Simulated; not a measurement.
# Cu2Si2O6, r2SCAN: a self-consistent calculation at fixed positions

Program: an electronic-structure code (development build), plane waves with its own PAW datasets. The cell is a known structure type with other elements put in, at an estimated volume. It was generated, and needn't be a real material.

## Input

Lengths are in Å, energies in eV and positions fractional. Keys for the starting density, mixing and convergence are left out.

```yaml
crystal:
  lattice:
    - [2.35333067, 4.0760819, 0.0]
    - [-2.35333067, 4.0760819, 0.0]
    - [0.0, -2.71738794, 4.87115011]
  atoms:
    - { symbol: Cu, position: [0.0, 0.0, 0.0] }
    - { symbol: Cu, position: [0.5, 0.5, 0.5] }
    - { symbol: Si, position: [0.25, 0.25, 0.75] }
    - { symbol: Si, position: [0.75, 0.75, 0.25] }
    - { symbol: O, position: [0.55201, 0.25, 0.75] }
    - { symbol: O, position: [0.94799, 0.55201, 0.75] }
    - { symbol: O, position: [0.25, 0.94799, 0.75] }
    - { symbol: O, position: [0.44799, 0.75, 0.25] }
    - { symbol: O, position: [0.05201, 0.44799, 0.25] }
    - { symbol: O, position: [0.75, 0.05201, 0.25] }
kpoints:
  mp_grid: { grid: [5, 5, 4], shift: [0.0, 0.0, 0.0] }
magnetization:
  spin_polarized: false
scf:
  occupations: { method: fermi_dirac }
  lower_state_search: "off"
hamiltonian:
  pseudopotentials: { kind: paw }
  xc: r2scan
basis:
  ecutwfc: 500
```

## Result

- Free energy: -17948.1421 eV per cell, -1794.8142 eV per atom (its zero depends on the PAW datasets)
- Energy extrapolated to zero smearing: -17948.0339 eV per cell
- Valence electrons: 82
- k-points at the start of the run: 33
- Spin: not polarised

Electrons near each atom are the smooth valence density's integral over a sphere (radii in Å: Cu 1.40, Si 1.40, O 0.95). The spheres may overlap, only waves up to 11 Å⁻¹ are summed, and the values aren't ionic charges.

| Atom | Electrons |
|---|---|
| Cu 1 | 18.94 |
| Cu 2 | 18.94 |
| Si 3 | 9.48 |
| Si 4 | 9.48 |
| O 5 | 6.05 |
| O 6 | 6.05 |
| O 7 | 6.05 |
| O 8 | 6.05 |
| O 9 | 6.05 |
| O 10 | 6.05 |

Long-wave Fourier components of the smooth valence density, as its integral over the cell times exp(-iG·r), in electrons:

| h k l | d, Å | Re | Im |
|---|---|---|---|
| 1 1 0 | 3.560 | 24.5 | 0.00 |
| 0 1 -1 | 3.560 | 24.5 | 0.00 |
| 1 0 -1 | 3.560 | 24.5 | 0.00 |
| 0 1 1 | 2.720 | 32.3 | 0.00 |
| 1 0 1 | 2.720 | 32.3 | 0.00 |
| 1 1 -2 | 2.720 | 32.3 | 0.00 |
| 0 0 2 | 2.436 | 1.41 | 0.00 |
| 1 2 -1 | 2.353 | 15.3 | 0.00 |
| 2 1 -1 | 2.353 | 15.3 | 0.00 |
| 1 -1 0 | 2.353 | 15.3 | 0.00 |
| 1 2 0 | 2.119 | 16.7 | 0.00 |
| 2 1 0 | 2.119 | -16.7 | 0.00 |
| 1 2 -2 | 2.119 | -16.7 | 0.00 |
| 1 -1 1 | 2.119 | 16.7 | 0.00 |

This state isn't known to be the ground state.
